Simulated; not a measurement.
# Al2Nd4, PBE: a self-consistent calculation at fixed positions

Program: an electronic-structure code (development build), plane waves with its own PAW datasets. The cell matches entry 1524488 of the Crystallography Open Database, at 0.967 times its volume per atom.

## Input

Lengths are in Å, energies in eV and positions fractional. Keys for the starting density, mixing and convergence are left out.

```yaml
crystal:
  lattice:
    - [0.0, 3.95706514, 3.95706514]
    - [3.95706514, 0.0, 3.95706514]
    - [3.95706514, 3.95706514, 0.0]
  atoms:
    - { symbol: Al, position: [0.0, 0.0, 0.0] }
    - { symbol: Al, position: [0.25, 0.25, 0.25] }
    - { symbol: Nd, position: [0.625, 0.625, 0.625] }
    - { symbol: Nd, position: [0.125, 0.625, 0.625] }
    - { symbol: Nd, position: [0.625, 0.625, 0.125] }
    - { symbol: Nd, position: [0.625, 0.125, 0.625] }
kpoints:
  mp_grid: { grid: [4, 4, 4], shift: [0.0, 0.0, 0.0] }
magnetization:
  spin_polarized: true
scf:
  occupations: { method: fermi_dirac }
hamiltonian:
  pseudopotentials: { kind: paw }
  xc: pbe
basis:
  ecutwfc: 420
```

## Result

- Free energy: -30396.8565 eV per cell, -5066.1428 eV per atom (its zero depends on the PAW datasets)
- Energy extrapolated to zero smearing: -30396.6050 eV per cell
- Valence electrons: 62
- k-points at the start of the run: 36 (the crystal's symmetry wasn't imposed)
- Spin: collinear
- Total spin moment of the cell: about 15.2 μB

Electrons near each atom are the smooth valence density's integral over a sphere (radii in Å: Al 1.40, Nd 1.40). The spheres may overlap, only waves up to 11 Å⁻¹ are summed, and the values aren't ionic charges. The spin moments are the program's own, from other spheres that don't overlap.

| Atom | Electrons | Spin moment, μB |
|---|---|---|
| Al 1 | 1.97 | 0.00 |
| Al 2 | 1.97 | 0.00 |
| Nd 3 | 12.27 | 3.37 |
| Nd 4 | 12.26 | 3.37 |
| Nd 5 | 12.27 | 3.37 |
| Nd 6 | 12.27 | 3.37 |

Long-wave Fourier components of the smooth valence density, as the integral over the cell of the density times exp(-iG·r), in electrons:

| h k l | d, Å | Re | Im |
|---|---|---|---|
| 0 1 0 | 4.569 | -12.5 | 12.5 |
| 1 0 0 | 4.569 | -12.5 | 12.5 |
| 1 1 1 | 4.569 | -12.5 | -12.5 |
| 0 0 1 | 4.569 | -12.5 | 12.5 |
| 0 1 -1 | 2.798 | 0.88 | 0.00 |
| 1 0 -1 | 2.798 | 0.88 | 0.00 |
| 1 1 2 | 2.798 | 0.88 | 0.00 |
| 1 2 1 | 2.798 | 0.88 | 0.00 |
| 1 -1 0 | 2.798 | 0.88 | 0.00 |
| 2 1 1 | 2.798 | 0.88 | 0.00 |
| 2 2 1 | 2.386 | 6.45 | -6.45 |
| 0 1 2 | 2.386 | 6.45 | 6.45 |
| 0 2 1 | 2.386 | 6.45 | 6.45 |
| 1 0 2 | 2.386 | 6.45 | 6.45 |

This state isn't known to be the ground state. An open f shell has many self-consistent states, and a run often ends in a higher one.
